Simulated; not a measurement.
# Pt3Sn3Hf3, r2SCAN: a self-consistent calculation at fixed positions

Program: an electronic-structure code (development build), plane waves with its own PAW datasets. The cell is a slab in vacuum. It was generated, and needn't be a real material.

## Input

Lengths are in Å, energies in eV and positions fractional. Keys for the starting density, mixing and convergence are left out.

```yaml
crystal:
  lattice:
    - [4.563447, 0.0, 0.0]
    - [2.445287, -3.838956, 0.0]
    - [0.0, 0.0, 27.39821587]
  atoms:
    - { symbol: Pt, position: [0.55801, 0.515395, 0.31023918] }
    - { symbol: Pt, position: [0.857418, 0.897151, 0.44950432] }
    - { symbol: Pt, position: [0.221857, 0.177987, 0.58264936] }
    - { symbol: Sn, position: [0.221023, 0.205281, 0.37843891] }
    - { symbol: Sn, position: [0.501274, 0.537193, 0.51334385] }
    - { symbol: Sn, position: [0.858597, 0.852972, 0.65925986] }
    - { symbol: Hf, position: [0.551337, 0.554507, 0.41297343] }
    - { symbol: Hf, position: [0.869903, 0.856234, 0.55521143] }
    - { symbol: Hf, position: [0.200757, 0.169788, 0.68976082] }
kpoints:
  mp_grid: { grid: [5, 5, 1], shift: [0.5, 0.0, 0.0] }
magnetization:
  spin_polarized: false
scf:
  occupations: { method: fermi_dirac }
  lower_state_search: "off"
hamiltonian:
  pseudopotentials: { kind: paw }
  xc: r2scan
efield:
  axis: 3
  dipole_correction: true
  amplitude: -0.024
basis:
  ecutwfc: 500
```

## Result

- Free energy: -102922.4045 eV per cell, -11435.8227 eV per atom (its zero depends on the PAW datasets)
- Energy extrapolated to zero smearing: -102922.3120 eV per cell
- Valence electrons: 174
- k-points at the start of the run: 13
- Spin: not polarised

Electrons near each atom are the smooth valence density's integral over a sphere (radii in Å: Pt 1.40, Sn 1.40, Hf 1.40). The spheres may overlap, only waves up to 11 Å⁻¹ are summed, and the values aren't ionic charges.

| Atom | Electrons |
|---|---|
| Pt 1 | 16.70 |
| Pt 2 | 17.00 |
| Pt 3 | 17.06 |
| Sn 4 | 12.29 |
| Sn 5 | 12.46 |
| Sn 6 | 12.59 |
| Hf 7 | 24.12 |
| Hf 8 | 24.10 |
| Hf 9 | 23.86 |

Long-wave Fourier components of the smooth valence density, as its integral over the cell times exp(-iG·r), in electrons:

| h k l | d, Å | Re | Im |
|---|---|---|---|
| 0 0 1 | 27.398 | -126 | 9.28 |
| 0 0 2 | 13.699 | 31.3 | -4.86 |
| 0 0 3 | 9.133 | 25.9 | -8.04 |
| 0 0 4 | 6.850 | -19.0 | 11.1 |
| 0 0 5 | 5.480 | -3.23 | 4.39 |
| 0 0 6 | 4.566 | -8.74 | -26.5 |
| 1 1 0 | 3.996 | -0.94 | -4.53 |
| 1 1 1 | 3.954 | -11.3 | -39.6 |
| 1 1 -1 | 3.954 | 5.32 | 27.6 |
| 0 0 7 | 3.914 | 44.4 | 35.0 |
| 1 0 0 | 3.849 | -2.79 | 2.18 |
| 0 1 0 | 3.839 | 5.42 | 3.21 |
| 1 1 2 | 3.836 | 26.9 | 58.6 |
| 1 1 -2 | 3.836 | -4.70 | -10.3 |

This state isn't known to be the ground state.
